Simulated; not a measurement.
# TiO2Ni, PBE: a self-consistent calculation at fixed positions

Program: an electronic-structure code (development build), plane waves with its own PAW datasets. The cell is a known structure type with other elements put in, at an estimated volume. It was generated, and needn't be a real material.

## Input

Lengths are in Å, energies in eV and positions fractional. Keys for the starting density, mixing and convergence are left out.

```yaml
crystal:
  lattice:
    - [2.93633827, 0.0, 0.0]
    - [-1.46816864, 2.54294364, 0.0]
    - [0.0, -1.69529214, 5.62895308]
  atoms:
    - { symbol: Ti, position: [0.0, 0.0, 0.0], spin: 1, spin_axis: [1.0, 0.0, 0.0] }
    - { symbol: O, position: [0.10792, 0.21584, 0.32376] }
    - { symbol: O, position: [0.89208, 0.78416, 0.67624] }
    - { symbol: Ni, position: [0.5, 0.0, 0.5], spin: 2, spin_axis: [1.0, 0.0, 0.0] }
kpoints:
  mp_grid: { grid: [7, 7, 3], shift: [0.0, 0.5, 0.5] }
magnetization:
  noncollinear: true
  spin_orbit: false
  spin_spiral: { q: [0.0, 0.0, 0.5] }
scf:
  occupations: { method: fermi_dirac }
hamiltonian:
  pseudopotentials: { kind: paw }
  xc: pbe
basis:
  ecutwfc: 420
```

## Result

- Free energy: -9473.7689 eV per cell, -2368.4422 eV per atom (its zero depends on the PAW datasets)
- Energy extrapolated to zero smearing: -9473.7395 eV per cell
- Valence electrons: 42
- k-points at the start of the run: 44
- Spin: spinor wavefunctions

Electrons near each atom are the smooth valence density's integral over a sphere (radii in Å: Ti 1.40, O 0.95, Ni 1.38). The spheres may overlap, only waves up to 11 Å⁻¹ are summed, and the values aren't ionic charges. The spin moments are the program's own, under a smooth weight round each atom that overlaps its neighbours', so an atom can show some of a neighbour's spin and they needn't add up to the total. Each is in the spiral's frame at its atom.

| Atom | Electrons | Spin moment (x, y, z), μB |
|---|---|---|
| Ti 1 | 11.75 | 0.00, 0.00, 0.00 |
| O 2 | 5.79 | 0.24, 0.15, 0.00 |
| O 3 | 5.79 | 0.24, -0.15, 0.00 |
| Ni 4 | 18.36 | 1.37, 0.00, 0.00 |

Long-wave Fourier components of the smooth valence density, as its integral over the cell times exp(-iG·r), in electrons:

| h k l | d, Å | Re | Im |
|---|---|---|---|
| 0 0 1 | 5.629 | -11.2 | 0.00 |
| 0 0 2 | 2.814 | 14.8 | 0.00 |
| 0 1 -1 | 2.515 | 0.03 | 0.00 |
| 1 0 0 | 2.515 | 0.04 | 0.00 |
| 1 -1 0 | 2.515 | 0.04 | 0.00 |
| 0 1 0 | 2.435 | 19.7 | 0.00 |
| 1 0 -1 | 2.435 | 19.7 | 0.00 |
| 1 -1 1 | 2.435 | 19.7 | 0.00 |
| 0 1 -2 | 2.178 | 10.4 | 0.00 |
| 1 0 1 | 2.178 | 10.4 | 0.00 |
| 1 -1 -1 | 2.178 | 10.4 | 0.00 |
| 0 1 1 | 2.031 | -11.7 | 0.00 |
| 1 0 -2 | 2.031 | -11.7 | 0.00 |
| 1 -1 2 | 2.031 | -11.7 | 0.00 |

This state isn't known to be the ground state.
